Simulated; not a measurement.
# N2Nb2Cr2, a composed functional: a self-consistent calculation at fixed positions

Program: an electronic-structure code (development build), plane waves with its own PAW datasets. The cell matches entry 1528599 of the Crystallography Open Database, at 1.019 times its volume per atom.

## Input

Lengths are in Å, energies in eV and positions fractional. Keys for the starting density, mixing and convergence are left out.

```yaml
crystal:
  lattice:
    - [3.055704, 0.0, 0.0]
    - [0.0, 3.055704, 0.0]
    - [0.0, 0.0, 7.436519]
  atoms:
    - { symbol: "N", position: [0.0, 0.5, 0.35], spin: 0.0 }
    - { symbol: "N", position: [0.5, 0.0, 0.65], spin: 0.0 }
    - { symbol: Nb, position: [0.0, 0.5, 0.669], spin: 1.0 }
    - { symbol: Nb, position: [0.5, 0.0, 0.331], spin: 1.0 }
    - { symbol: Cr, position: [0.0, 0.5, 0.088], spin: 3.0 }
    - { symbol: Cr, position: [0.5, 0.0, 0.912], spin: 3.0 }
kpoints:
  mp_grid: { grid: [6, 6, 3], shift: [0, 0, 0] }
magnetization:
  spin_polarized: true
scf:
  occupations: { method: gaussian, width: 0.2964 }
hamiltonian:
  pseudopotentials: { kind: paw }
  xc:
    exchange: pbe
    correlation: pbe
    exx: { coeff: 0.263, omega: 0.232 }
basis:
  ecutwfc: 420
```

## Result

- Free energy: -16633.5979 eV per cell, -2772.2663 eV per atom (its zero depends on the PAW datasets)
- Energy extrapolated to zero smearing: -16633.5503 eV per cell
- Valence electrons: 64
- k-points at the start of the run: 20
- Spin: collinear
- Total spin moment of the cell: about 0.0 μB

Electrons near each atom are the smooth valence density's integral over a sphere (radii in Å: N 1.02, Nb 1.40, Cr 1.40). The spheres may overlap, only waves up to 11 Å⁻¹ are summed, and the values aren't ionic charges. The spin moments are the program's own, from other spheres that don't overlap.

| Atom | Electrons | Spin moment, μB |
|---|---|---|
| N 1 | 5.16 | 0.01 |
| N 2 | 5.16 | -0.01 |
| Nb 3 | 11.64 | 0.36 |
| Nb 4 | 11.64 | -0.36 |
| Cr 5 | 13.85 | 2.05 |
| Cr 6 | 13.85 | -2.05 |

Long-wave Fourier components of the smooth valence density, as its integral over the cell times exp(-iG·r), in electrons:

| h k l | d, Å | Re | Im |
|---|---|---|---|
| 0 0 1 | 7.436 | 5.46 | 0.00 |
| 0 0 2 | 3.718 | -1.59 | 0.00 |
| 0 1 1 | 2.826 | 0.00 | 3.65 |
| 0 1 -1 | 2.826 | 0.00 | -3.65 |
| 1 0 1 | 2.826 | 0.00 | -3.65 |
| 1 0 -1 | 2.826 | 0.00 | 3.65 |
| 0 0 3 | 2.479 | 14.4 | 0.00 |
| 0 1 2 | 2.361 | 0.00 | 17.0 |
| 0 1 -2 | 2.361 | 0.00 | -17.0 |
| 1 0 2 | 2.361 | 0.00 | -17.0 |
| 1 0 -2 | 2.361 | 0.00 | 17.0 |
| 1 1 0 | 2.161 | -27.4 | 0.00 |
| 1 -1 0 | 2.161 | -27.4 | 0.00 |
| 1 1 1 | 2.075 | -5.12 | 0.00 |

This state isn't known to be the ground state.
